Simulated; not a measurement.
# Pd4O4, PBE: a self-consistent calculation at fixed positions

Program: an electronic-structure code (development build), plane waves with its own PAW datasets. The cell is strained, with displaced atoms. It was generated, and needn't be a real material.

## Input

Lengths are in Å, energies in eV and positions fractional. Keys for the starting density, mixing and convergence are left out.

```yaml
crystal:
  lattice:
    - [5.843518, 3.008383, -0.049019]
    - [-0.002588, 6.021943, -0.028618]
    - [-0.030082, -0.024802, 5.054139]
  atoms:
    - { symbol: Pd, position: [0.993428, 0.99759, 0.005203] }
    - { symbol: Pd, position: [0.010312, 0.50497, 0.998442] }
    - { symbol: Pd, position: [0.494109, 0.250834, 0.999653] }
    - { symbol: Pd, position: [0.494969, 0.755656, 0.011828] }
    - { symbol: O, position: [0.25302, 0.130822, 0.51634] }
    - { symbol: O, position: [0.246794, 0.626277, 0.502932] }
    - { symbol: O, position: [0.760881, 0.378069, 0.495541] }
    - { symbol: O, position: [0.744002, 0.893977, 0.500831] }
kpoints:
  mp_grid: { grid: [3, 4, 4], shift: [0.0, 0.5, 0.5] }
magnetization:
  spin_polarized: false
scf:
  occupations: { method: fermi_dirac }
  lower_state_search: "off"
hamiltonian:
  pseudopotentials: { kind: paw }
  xc: pbe
basis:
  ecutwfc: 420
```

## Result

- Free energy: -30134.5624 eV per cell, -3766.8203 eV per atom (its zero depends on the PAW datasets)
- Energy extrapolated to zero smearing: -30134.1209 eV per cell
- Valence electrons: 96
- k-points at the start of the run: 24
- Spin: not polarised

Electrons near each atom are the smooth valence density's integral over a sphere (radii in Å: Pd 1.40, O 0.95). The spheres may overlap, only waves up to 11 Å⁻¹ are summed, and the values aren't ionic charges.

| Atom | Electrons |
|---|---|
| Pd 1 | 16.70 |
| Pd 2 | 16.70 |
| Pd 3 | 16.71 |
| Pd 4 | 16.69 |
| O 5 | 5.10 |
| O 6 | 5.11 |
| O 7 | 5.10 |
| O 8 | 5.10 |

Long-wave Fourier components of the smooth valence density, as the integral over the cell of the density times exp(-iG·r), in electrons:

| h k l | d, Å | Re | Im |
|---|---|---|---|
| 1 0 0 | 5.845 | 0.15 | -1.48 |
| 0 1 0 | 5.355 | 0.72 | 0.20 |
| 1 1 0 | 5.351 | -0.78 | 2.60 |
| 0 0 1 | 5.054 | 38.8 | -0.90 |
| 1 0 -1 | 3.845 | -0.86 | -1.92 |
| 1 0 1 | 3.800 | 0.55 | -0.63 |
| 1 1 -1 | 3.700 | 0.64 | 2.80 |
| 0 1 -1 | 3.681 | -0.99 | 1.22 |
| 0 1 1 | 3.670 | 1.41 | 0.82 |
| 1 1 1 | 3.649 | -1.06 | 0.86 |
| 1 -1 0 | 3.273 | -1.04 | 1.30 |
| 2 1 0 | 3.270 | 1.28 | 3.17 |
| 1 2 0 | 3.011 | 29.1 | 0.91 |
| 2 0 0 | 2.922 | 28.2 | 1.27 |

This state isn't known to be the ground state.
